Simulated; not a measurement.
# RbClO4, a composed functional: a self-consistent calculation at fixed positions

Program: an electronic-structure code (development build), plane waves with its own PAW datasets. The cell is a known structure type with other elements put in, then strained and with its atoms displaced. It was generated, and needn't be a real material.

## Input

Lengths are in Å, energies in eV and positions fractional. Keys for the starting density, mixing and convergence are left out.

```yaml
crystal:
  lattice:
    - [-0.097535, 4.059572, 4.008258]
    - [3.957047, -0.062554, 3.973278]
    - [3.831622, 3.899166, 0.062871]
  atoms:
    - { symbol: Rb, position: [0.487742, 0.487872, 0.496753] }
    - { symbol: Cl, position: [0.021214, 0.009529, 0.985339] }
    - { symbol: O, position: [0.13299, 0.14425, 0.117053] }
    - { symbol: O, position: [0.598662, 0.12373, 0.156513] }
    - { symbol: O, position: [0.127926, 0.141038, 0.625009] }
    - { symbol: O, position: [0.122018, 0.625965, 0.157307] }
kpoints:
  mp_grid: { grid: [4, 4, 4], shift: [0.0, 0.0, 0.5] }
magnetization:
  spin_polarized: false
scf:
  occupations: { method: fermi_dirac }
  lower_state_search: "off"
hamiltonian:
  pseudopotentials: { kind: paw }
  xc: { exchange: r2scan, correlation: pbe }
basis:
  ecutwfc: 500
```

## Result

- Free energy: -6623.7742 eV per cell, -1103.9624 eV per atom (its zero depends on the PAW datasets)
- Energy extrapolated to zero smearing: -6623.7724 eV per cell
- Valence electrons: 40
- k-points at the start of the run: 32
- Spin: not polarised

Electrons near each atom are the smooth valence density's integral over a sphere (radii in Å: Rb 1.40, Cl 1.28, O 0.95). The spheres may overlap, only waves up to 11 Å⁻¹ are summed, and the values aren't ionic charges.

| Atom | Electrons |
|---|---|
| Rb 1 | 7.45 |
| Cl 2 | 7.05 |
| O 3 | 5.51 |
| O 4 | 5.34 |
| O 5 | 5.62 |
| O 6 | 5.44 |

Long-wave Fourier components of the smooth valence density, as its integral over the cell times exp(-iG·r), in electrons:

| h k l | d, Å | Re | Im |
|---|---|---|---|
| 1 0 0 | 4.696 | 5.21 | -9.44 |
| 0 1 0 | 4.642 | 5.24 | -8.99 |
| 1 1 1 | 4.546 | 6.82 | 5.07 |
| 0 0 1 | 4.451 | 4.60 | -8.35 |
| 1 0 1 | 4.005 | 9.21 | 0.42 |
| 1 1 0 | 3.958 | 7.27 | 0.17 |
| 0 1 1 | 3.938 | 9.99 | 0.52 |
| 1 -1 0 | 2.890 | 6.69 | -0.33 |
| 2 1 1 | 2.851 | 6.26 | -0.82 |
| 1 2 1 | 2.803 | 6.25 | 1.39 |
| 0 1 -1 | 2.781 | 6.06 | -0.48 |
| 1 0 -1 | 2.781 | 6.28 | -1.33 |
| 1 1 2 | 2.732 | 5.61 | -0.95 |
| 2 0 1 | 2.462 | -6.27 | -6.13 |

This state isn't known to be the ground state.
